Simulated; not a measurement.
# YAu, a composed functional: a self-consistent calculation at fixed positions

Program: an electronic-structure code (development build), plane waves with its own PAW datasets. The cell is a known structure type with other elements put in, then strained and with its atoms displaced. It was generated, and needn't be a real material.

## Input

Lengths are in Å, energies in eV and positions fractional. Keys for the starting density, mixing and convergence are left out.

```yaml
crystal:
  lattice:
    - [-0.019313, 2.77504, 2.76319]
    - [2.798993, -0.000451, 2.744327]
    - [2.807562, 2.764746, -0.009019]
  atoms:
    - { symbol: "Y", position: [0.978893, 0.994445, 0.007604] }
    - { symbol: Au, position: [0.498203, 0.495967, 0.490514] }
kpoints:
  mp_grid: { grid: [6, 6, 6], shift: [0.0, 0.5, 0.5] }
magnetization:
  spin_polarized: false
scf:
  occupations: { method: fermi_dirac }
  lower_state_search: "off"
hamiltonian:
  pseudopotentials: { kind: paw }
  xc: { exchange: r2scan, correlation: pbe }
basis:
  ecutwfc: 500
```

## Result

- Free energy: -17021.8728 eV per cell, -8510.9364 eV per atom (its zero depends on the PAW datasets)
- Energy extrapolated to zero smearing: -17021.8479 eV per cell
- Valence electrons: 30
- k-points at the start of the run: 108
- Spin: not polarised

Electrons near each atom are the smooth valence density's integral over a sphere (radii in Å: Y 1.40, Au 1.40). The spheres may overlap, only waves up to 11 Å⁻¹ are summed, and the values aren't ionic charges.

| Atom | Electrons |
|---|---|
| Y 1 | 9.04 |
| Au 2 | 18.17 |

Long-wave Fourier components of the smooth valence density, as its integral over the cell times exp(-iG·r), in electrons:

| h k l | d, Å | Re | Im |
|---|---|---|---|
| 1 0 0 | 3.229 | -6.85 | 0.62 |
| 0 0 1 | 3.213 | -6.77 | -1.02 |
| 0 1 0 | 3.200 | -6.77 | -0.12 |
| 1 1 1 | 3.199 | -6.76 | -0.52 |
| 0 1 1 | 2.813 | 15.8 | 0.88 |
| 1 0 1 | 2.770 | 15.5 | 1.17 |
| 1 1 0 | 2.758 | 15.4 | 1.17 |
| 1 0 -1 | 1.979 | 9.65 | 0.16 |
| 1 -1 0 | 1.978 | 9.67 | 0.17 |
| 1 1 2 | 1.970 | 9.53 | 1.26 |
| 1 2 1 | 1.960 | 9.44 | 1.24 |
| 2 1 1 | 1.958 | 9.38 | 1.40 |
| 0 1 -1 | 1.951 | 9.43 | -0.01 |
| 1 -1 -1 | 1.698 | -3.15 | 0.66 |

This state isn't known to be the ground state.
